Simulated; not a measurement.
# Rb4Br6, a composed functional: a self-consistent calculation at fixed positions

Program: an electronic-structure code (development build), plane waves with its own PAW datasets. The cell is a known structure type with other elements put in, then strained and with its atoms displaced. It was generated, and needn't be a real material.

## Input

Lengths are in Å, energies in eV and positions fractional. Keys for the starting density, mixing and convergence are left out.

```yaml
crystal:
  lattice:
    - [-5.452953, 0.112266, 4.887095]
    - [5.357565, -0.191621, 4.785027]
    - [-0.278249, 7.772589, 4.771639]
  atoms:
    - { symbol: Rb, position: [0.712389, 0.291409, 0.996962] }
    - { symbol: Rb, position: [0.286917, 0.708495, 0.995813] }
    - { symbol: Rb, position: [0.752509, 0.254128, 0.497018] }
    - { symbol: Rb, position: [0.252629, 0.760085, 0.496525] }
    - { symbol: Br, position: [0.140227, 0.126609, 0.144126] }
    - { symbol: Br, position: [0.304257, 0.289539, 0.840535] }
    - { symbol: Br, position: [0.865552, 0.854604, 0.861772] }
    - { symbol: Br, position: [0.710771, 0.719823, 0.146169] }
    - { symbol: Br, position: [0.851278, 0.850143, 0.279731] }
    - { symbol: Br, position: [0.150071, 0.141976, 0.690838] }
kpoints:
  mp_grid: { grid: [3, 3, 3], shift: [0.5, 0.0, 0.0] }
magnetization:
  spin_polarized: false
scf:
  occupations: { method: fermi_dirac, width: 0.1257 }
  lower_state_search: "off"
hamiltonian:
  pseudopotentials: { kind: paw }
  xc: { exchange: r2scan, correlation: pbe }
basis:
  ecutwfc: 500
```

## Result

- Free energy: -29865.1986 eV per cell, -2986.5199 eV per atom (its zero depends on the PAW datasets)
- Energy extrapolated to zero smearing: -29865.1740 eV per cell
- Valence electrons: 78
- k-points at the start of the run: 14
- Spin: not polarised

Electrons near each atom are the smooth valence density's integral over a sphere (radii in Å: Rb 1.40, Br 1.40). The spheres may overlap, only waves up to 11 Å⁻¹ are summed, and the values aren't ionic charges.

| Atom | Electrons |
|---|---|
| Rb 1 | 7.45 |
| Rb 2 | 7.45 |
| Rb 3 | 7.44 |
| Rb 4 | 7.45 |
| Br 5 | 6.41 |
| Br 6 | 6.36 |
| Br 7 | 6.51 |
| Br 8 | 6.62 |
| Br 9 | 6.53 |
| Br 10 | 6.36 |

Long-wave Fourier components of the smooth valence density, as its integral over the cell times exp(-iG·r), in electrons:

| h k l | d, Å | Re | Im |
|---|---|---|---|
| 0 0 1 | 7.802 | 11.4 | -0.03 |
| 1 0 1 | 6.660 | 9.01 | 0.56 |
| 0 1 0 | 6.615 | 8.84 | 0.53 |
| 1 0 0 | 6.529 | 7.73 | -0.22 |
| 0 1 1 | 6.365 | 8.73 | 0.69 |
| 1 -1 0 | 5.398 | 8.15 | -1.79 |
| 1 1 1 | 4.835 | -8.08 | 2.07 |
| 1 -1 1 | 4.564 | 10.9 | -0.20 |
| 1 -1 -1 | 4.323 | 9.00 | -0.05 |
| 0 1 -1 | 4.308 | -11.3 | 2.03 |
| 1 0 2 | 4.284 | -10.1 | -0.86 |
| 1 0 -1 | 4.180 | -10.7 | 1.65 |
| 1 1 0 | 4.142 | 11.3 | -0.20 |
| 0 1 2 | 4.104 | -10.0 | -1.58 |

This state isn't known to be the ground state.
